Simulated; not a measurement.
# V2Mg2O6, BLYP: a self-consistent calculation at fixed positions

Program: an electronic-structure code (development build), plane waves with its own PAW datasets. The cell is a slab in vacuum. It was generated, and needn't be a real material.

## Input

Lengths are in Å, energies in eV and positions fractional. Keys for the starting density, mixing and convergence are left out.

```yaml
crystal:
  lattice:
    - [5.240999, 0.0, 0.0]
    - [0.022159, 5.28886, 0.0]
    - [0.0, 0.0, 20.20418605]
  atoms:
    - { symbol: V, position: [0.002605, 0.584627, 0.50536516] }
    - { symbol: V, position: [0.007514, 0.098017, 0.5792951] }
    - { symbol: Mg, position: [0.510873, 0.589656, 0.57134836] }
    - { symbol: Mg, position: [0.507886, 0.090993, 0.50930773] }
    - { symbol: O, position: [0.753459, 0.835863, 0.54240492] }
    - { symbol: O, position: [0.244705, 0.343851, 0.5419106] }
    - { symbol: O, position: [0.23971, 0.846822, 0.54143067] }
    - { symbol: O, position: [0.759549, 0.347497, 0.54278006] }
    - { symbol: O, position: [0.502533, 0.084695, 0.42092326] }
    - { symbol: O, position: [0.002897, 0.586016, 0.4207049] }
kpoints:
  mp_grid: { grid: [4, 4, 1], shift: [0.0, 0.0, 0.0] }
magnetization:
  spin_polarized: false
scf:
  occupations: { method: cold, width: 0.0817 }
  lower_state_search: "off"
hamiltonian:
  pseudopotentials: { kind: paw }
  xc: blyp
efield:
  axis: 3
  dipole_correction: true
  amplitude: 0.205
basis:
  ecutwfc: 420
```

## Result

- Free energy: -13110.1870 eV per cell, -1311.0187 eV per atom (its zero depends on the PAW datasets)
- Energy extrapolated to zero smearing: -13110.1808 eV per cell
- Valence electrons: 82
- k-points at the start of the run: 10
- Spin: not polarised

Electrons near each atom are the smooth valence density's integral over a sphere (radii in Å: V 1.40, Mg 1.40, O 0.95). The spheres may overlap, only waves up to 11 Å⁻¹ are summed, and the values aren't ionic charges.

| Atom | Electrons |
|---|---|
| V 1 | 13.32 |
| V 2 | 12.46 |
| Mg 3 | 9.82 |
| Mg 4 | 10.32 |
| O 5 | 5.77 |
| O 6 | 5.78 |
| O 7 | 5.75 |
| O 8 | 5.80 |
| O 9 | 5.38 |
| O 10 | 5.47 |

Long-wave Fourier components of the smooth valence density, as the integral over the cell of the density times exp(-iG·r), in electrons:

| h k l | d, Å | Re | Im |
|---|---|---|---|
| 0 0 1 | 20.204 | -76.3 | 11.7 |
| 0 0 2 | 10.102 | 60.9 | -21.4 |
| 0 0 3 | 6.735 | -40.1 | 27.8 |
| 0 1 0 | 5.289 | -0.42 | -0.81 |
| 1 0 0 | 5.241 | 5.47 | 0.31 |
| 0 1 1 | 5.117 | 1.94 | 1.55 |
| 0 1 -1 | 5.117 | -0.27 | -0.66 |
| 1 0 1 | 5.073 | -4.92 | 1.45 |
| 1 0 -1 | 5.073 | -4.75 | -2.08 |
| 0 0 4 | 5.051 | 18.8 | -30.7 |
| 0 1 2 | 4.686 | -3.58 | -1.21 |
| 0 1 -2 | 4.686 | -0.11 | 2.12 |
| 1 0 2 | 4.652 | 3.41 | -2.41 |
| 1 0 -2 | 4.652 | 3.05 | 3.00 |

This state isn't known to be the ground state.
